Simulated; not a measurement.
# Sb2Cl2B2F8, a composed functional: a self-consistent calculation at fixed positions

Program: an electronic-structure code (development build), plane waves with its own PAW datasets. The cell is a known structure type with other elements put in, then strained and with its atoms displaced. It was generated, and needn't be a real material.

## Input

Lengths are in Å, energies in eV and positions fractional. Keys for the starting density, mixing and convergence are left out.

```yaml
crystal:
  lattice:
    - [5.062792, 0.001894, 0.003437]
    - [0.003389, 9.07053, 0.011065]
    - [0.003112, 0.005602, 4.566352]
  atoms:
    - { symbol: Sb, position: [0.002961, 0.701167, 0.979918] }
    - { symbol: Sb, position: [0.499464, 0.297442, 0.480008] }
    - { symbol: Cl, position: [0.495342, 0.518229, 0.981975] }
    - { symbol: Cl, position: [0.002856, 0.4805, 0.478923] }
    - { symbol: B, position: [0.502884, 0.86892, 0.407406] }
    - { symbol: B, position: [0.000467, 0.131534, 0.897234] }
    - { symbol: F, position: [0.498169, 0.856377, 0.102827] }
    - { symbol: F, position: [0.003085, 0.14337, 0.608127] }
    - { symbol: F, position: [0.28865, 0.801235, 0.474143] }
    - { symbol: F, position: [0.216639, 0.201421, 0.966626] }
    - { symbol: F, position: [0.720818, 0.798816, 0.466417] }
    - { symbol: F, position: [0.787133, 0.198688, 0.965401] }
    - { symbol: F, position: [0.498852, 0.009982, 0.480087] }
    - { symbol: F, position: [0.998909, 0.992949, 0.976151] }
kpoints:
  mp_grid: { grid: [4, 2, 4], shift: [0.0, 0.0, 0.5] }
magnetization:
  spin_polarized: false
scf:
  occupations: { method: fermi_dirac }
  lower_state_search: "off"
hamiltonian:
  pseudopotentials: { kind: paw }
  xc: { exchange: r2scan, correlation: pbesol }
total_charge: 1
basis:
  ecutwfc: 500
```

## Result

- Free energy: -22004.3163 eV per cell, -1571.7369 eV per atom (its zero depends on the PAW datasets)
- Energy extrapolated to zero smearing: -22004.2288 eV per cell
- Valence electrons: 105
- k-points at the start of the run: 16
- Spin: not polarised

Electrons near each atom are the smooth valence density's integral over a sphere (radii in Å: Sb 1.40, Cl 1.28, B 1.15, F 0.96). The spheres may overlap, only waves up to 11 Å⁻¹ are summed, and the values aren't ionic charges.

| Atom | Electrons |
|---|---|
| Sb 1 | 12.31 |
| Sb 2 | 12.31 |
| Cl 3 | 6.10 |
| Cl 4 | 6.10 |
| B 5 | 7.73 |
| B 6 | 8.24 |
| F 7 | 6.89 |
| F 8 | 6.95 |
| F 9 | 6.96 |
| F 10 | 6.95 |
| F 11 | 6.94 |
| F 12 | 6.97 |
| F 13 | 6.92 |
| F 14 | 6.94 |

Long-wave Fourier components of the smooth valence density, as its integral over the cell times exp(-iG·r), in electrons:

| h k l | d, Å | Re | Im |
|---|---|---|---|
| 0 1 0 | 9.070 | 13.2 | -0.22 |
| 1 0 0 | 5.063 | 0.12 | -0.65 |
| 0 0 1 | 4.566 | 0.03 | 0.66 |
| 0 2 0 | 4.535 | -19.1 | -0.31 |
| 1 1 0 | 4.422 | -0.11 | 2.89 |
| 1 -1 0 | 4.419 | 0.03 | -2.43 |
| 0 1 1 | 4.083 | 9.18 | 4.89 |
| 0 1 -1 | 4.075 | -9.35 | 3.90 |
| 1 0 1 | 3.393 | 20.2 | 12.5 |
| 1 0 -1 | 3.389 | 19.6 | -12.8 |
| 1 2 0 | 3.379 | 0.11 | -24.5 |
| 1 -2 0 | 3.377 | -0.03 | 24.5 |
| 0 2 1 | 3.222 | 12.3 | -17.4 |
| 0 2 -1 | 3.214 | -12.1 | -17.0 |

This state isn't known to be the ground state.
